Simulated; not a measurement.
# PbTiO3, r2SCAN: a self-consistent calculation at fixed positions

Program: an electronic-structure code (development build), plane waves with its own PAW datasets. The cell is disordered. It was generated, and needn't be a real material.

## Input

Lengths are in Å, energies in eV and positions fractional. Keys for the starting density, mixing and convergence are left out.

```yaml
crystal:
  lattice:
    - [5.191901, -1.372649, 0.241117]
    - [0.95214, 3.61901, -0.243437]
    - [-0.50189, 0.529333, 3.537055]
  atoms:
    - { symbol: Pb, position: [0.315568, 0.163891, 0.183449] }
    - { symbol: Ti, position: [0.789711, 0.176538, 0.988215] }
    - { symbol: O, position: [0.071424, 0.287223, 0.591127] }
    - { symbol: O, position: [0.513645, 0.674387, 0.003248] }
    - { symbol: O, position: [0.044317, 0.709199, 0.34842] }
kpoints:
  mp_grid: { grid: [4, 5, 5], shift: [0.0, 0.0, 0.5] }
magnetization:
  spin_polarized: false
scf:
  occupations: { method: gaussian, width: 0.0102 }
  lower_state_search: "off"
hamiltonian:
  pseudopotentials: { kind: paw }
  xc: r2scan
basis:
  ecutwfc: 500
```

## Result

- Free energy: -16125.5483 eV per cell, -3225.1097 eV per atom (its zero depends on the PAW datasets)
- Energy extrapolated to zero smearing: -16125.5483 eV per cell
- Valence electrons: 44
- k-points at the start of the run: 51
- Spin: not polarised

Electrons near each atom are the smooth valence density's integral over a sphere (radii in Å: Pb 1.40, Ti 1.40, O 0.95). The spheres may overlap, only waves up to 11 Å⁻¹ are summed, and the values aren't ionic charges.

| Atom | Electrons |
|---|---|
| Pb 1 | 12.14 |
| Ti 2 | 10.47 |
| O 3 | 5.59 |
| O 4 | 5.58 |
| O 5 | 5.49 |

Long-wave Fourier components of the smooth valence density, as the integral over the cell of the density times exp(-iG·r), in electrons:

| h k l | d, Å | Re | Im |
|---|---|---|---|
| 1 0 0 | 5.332 | 2.64 | -4.09 |
| 0 1 0 | 3.747 | 3.68 | -10.6 |
| 0 0 1 | 3.579 | 9.67 | -8.89 |
| 1 0 -1 | 3.164 | -3.07 | 5.26 |
| 1 1 0 | 3.067 | -1.34 | -2.63 |
| 1 -1 0 | 3.063 | 0.05 | 2.87 |
| 1 0 1 | 2.810 | -15.4 | 8.12 |
| 2 0 0 | 2.666 | 0.06 | 1.84 |
| 0 1 1 | 2.644 | 4.41 | -6.00 |
| 0 1 -1 | 2.535 | 2.77 | -0.88 |
| 1 -1 -1 | 2.462 | 8.61 | 5.58 |
| 1 1 -1 | 2.375 | 2.90 | -6.40 |
| 1 1 1 | 2.286 | 10.1 | 1.94 |
| 2 0 -1 | 2.282 | -9.73 | 5.27 |

This state isn't known to be the ground state.
